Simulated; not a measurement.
# Nb5Sr2F9, r2SCAN: a self-consistent calculation at fixed positions

Program: an electronic-structure code (development build), plane waves with its own PAW datasets. The cell is a known structure type with other elements put in, at an estimated volume. It was generated, and needn't be a real material.

## Input

Lengths are in Å, energies in eV and positions fractional. Keys for the starting density, mixing and convergence are left out.

```yaml
crystal:
  lattice:
    - [4.349964, 0.0, 0.0]
    - [0.0, 4.349964, 0.0]
    - [0.0, 0.0, 12.649092]
  atoms:
    - { symbol: Nb, position: [0.0, 0.5, 0.5] }
    - { symbol: Nb, position: [0.5, 0.0, 0.5] }
    - { symbol: Nb, position: [0.5, 0.5, 0.328] }
    - { symbol: Nb, position: [0.5, 0.5, 0.672] }
    - { symbol: Nb, position: [0.5, 0.5, 0.0] }
    - { symbol: Sr, position: [0.0, 0.0, 0.1694] }
    - { symbol: Sr, position: [0.0, 0.0, 0.8306] }
    - { symbol: F, position: [0.5, 0.0, 0.0] }
    - { symbol: F, position: [0.0, 0.5, 0.0] }
    - { symbol: F, position: [0.5, 0.5, 0.165] }
    - { symbol: F, position: [0.5, 0.5, 0.835] }
    - { symbol: F, position: [0.5, 0.0, 0.329] }
    - { symbol: F, position: [0.0, 0.5, 0.329] }
    - { symbol: F, position: [0.5, 0.0, 0.671] }
    - { symbol: F, position: [0.0, 0.5, 0.671] }
    - { symbol: F, position: [0.0, 0.0, 0.5] }
kpoints:
  mp_grid: { grid: [4, 4, 2], shift: [0.5, 0.5, 0.5] }
magnetization:
  spin_polarized: false
scf:
  occupations: { method: fermi_dirac }
  lower_state_search: "off"
hamiltonian:
  pseudopotentials: { kind: paw }
  xc: r2scan
basis:
  ecutwfc: 500
```

## Result

- Free energy: -37218.8008 eV per cell, -2326.1751 eV per atom (its zero depends on the PAW datasets)
- Energy extrapolated to zero smearing: -37218.5708 eV per cell
- Valence electrons: 148
- k-points at the start of the run: 3
- Spin: not polarised

Electrons near each atom are the smooth valence density's integral over a sphere (radii in Å: Nb 1.40, Sr 1.40, F 0.96). The spheres may overlap, only waves up to 11 Å⁻¹ are summed, and the values aren't ionic charges.

| Atom | Electrons |
|---|---|
| Nb 1 | 11.42 |
| Nb 2 | 11.42 |
| Nb 3 | 11.56 |
| Nb 4 | 11.56 |
| Nb 5 | 11.61 |
| Sr 6 | 7.96 |
| Sr 7 | 7.96 |
| F 8 | 6.75 |
| F 9 | 6.75 |
| F 10 | 6.80 |
| F 11 | 6.80 |
| F 12 | 6.80 |
| F 13 | 6.80 |
| F 14 | 6.80 |
| F 15 | 6.80 |
| F 16 | 6.84 |

Long-wave Fourier components of the smooth valence density, as its integral over the cell times exp(-iG·r), in electrons:

| h k l | d, Å | Re | Im |
|---|---|---|---|
| 0 0 1 | 12.649 | -14.4 | 0.00 |
| 0 0 2 | 6.324 | 11.8 | 0.00 |
| 0 1 0 | 4.350 | -21.8 | 0.00 |
| 1 0 0 | 4.350 | -21.8 | 0.00 |
| 0 0 3 | 4.216 | 14.7 | 0.00 |
| 0 1 1 | 4.114 | -6.48 | 0.00 |
| 0 1 -1 | 4.114 | -6.48 | 0.00 |
| 1 0 1 | 4.114 | -6.48 | 0.00 |
| 1 0 -1 | 4.114 | -6.48 | 0.00 |
| 0 1 2 | 3.584 | 6.15 | 0.00 |
| 0 1 -2 | 3.584 | 6.15 | 0.00 |
| 1 0 2 | 3.584 | 6.15 | 0.00 |
| 1 0 -2 | 3.584 | 6.15 | 0.00 |
| 0 0 4 | 3.162 | 13.8 | 0.00 |

This state isn't known to be the ground state.
